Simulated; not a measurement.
# PrO3Ir, HSE06: a self-consistent calculation at fixed positions

Program: an electronic-structure code (development build), plane waves with its own PAW datasets. The cell is a known structure type with other elements put in, at an estimated volume. It was generated, and needn't be a real material.

## Input

Lengths are in Å, energies in eV and positions fractional. Keys for the starting density, mixing and convergence are left out.

```yaml
crystal:
  lattice:
    - [3.840009, 0.0, 0.0]
    - [0.0, 3.840009, 0.0]
    - [0.0, 0.0, 3.840009]
  atoms:
    - { symbol: Pr, position: [0.0, 0.0, 0.0], spin: 2.0 }
    - { symbol: O, position: [0.5, 0.5, 0.0], spin: 0.0 }
    - { symbol: O, position: [0.0, 0.5, 0.5], spin: 0.0 }
    - { symbol: O, position: [0.5, 0.0, 0.5], spin: 0.0 }
    - { symbol: Ir, position: [0.5, 0.5, 0.5], spin: 1.0 }
kpoints:
  mp_grid: { grid: [5, 5, 5], shift: [0, 0, 0] }
magnetization:
  spin_polarized: true
scf:
  occupations: { method: gaussian, width: 0.2609 }
hamiltonian:
  pseudopotentials: { kind: paw }
  xc: hse06
basis:
  ecutwfc: 420
```

## Result

- Free energy: -20577.1192 eV per cell, -4115.4238 eV per atom (its zero depends on the PAW datasets)
- Energy extrapolated to zero smearing: -20577.1188 eV per cell
- Valence electrons: 48
- k-points at the start of the run: 10
- Spin: collinear
- Total spin moment of the cell: about 2.0 μB

Electrons near each atom are the smooth valence density's integral over a sphere (radii in Å: Pr 1.40, O 0.95, Ir 1.40). The spheres may overlap, only waves up to 11 Å⁻¹ are summed, and the values aren't ionic charges. The spin moments are the program's own, from other spheres that don't overlap.

| Atom | Electrons | Spin moment, μB |
|---|---|---|
| Pr 1 | 10.24 | 1.98 |
| O 2 | 5.90 | -0.01 |
| O 3 | 5.90 | -0.01 |
| O 4 | 5.90 | -0.01 |
| Ir 5 | 17.33 | -0.01 |

Long-wave Fourier components of the smooth valence density, as its integral over the cell times exp(-iG·r), in electrons:

| h k l | d, Å | Re | Im |
|---|---|---|---|
| 0 0 1 | 3.840 | -9.64 | 0.00 |
| 0 1 0 | 3.840 | -9.65 | 0.00 |
| 1 0 0 | 3.840 | -9.64 | 0.00 |
| 0 1 1 | 2.715 | 9.47 | 0.00 |
| 0 1 -1 | 2.715 | 9.47 | 0.00 |
| 1 0 1 | 2.715 | 9.47 | 0.00 |
| 1 0 -1 | 2.715 | 9.47 | 0.00 |
| 1 1 0 | 2.715 | 9.47 | 0.00 |
| 1 -1 0 | 2.715 | 9.47 | 0.00 |
| 1 1 1 | 2.217 | 6.75 | 0.00 |
| 1 1 -1 | 2.217 | 6.75 | 0.00 |
| 1 -1 1 | 2.217 | 6.75 | 0.00 |
| 1 -1 -1 | 2.217 | 6.75 | 0.00 |
| 0 0 2 | 1.920 | 16.0 | 0.00 |

This state isn't known to be the ground state. A hybrid can settle in a wrong state on a partly filled d or f shell, so these values are doubtful.
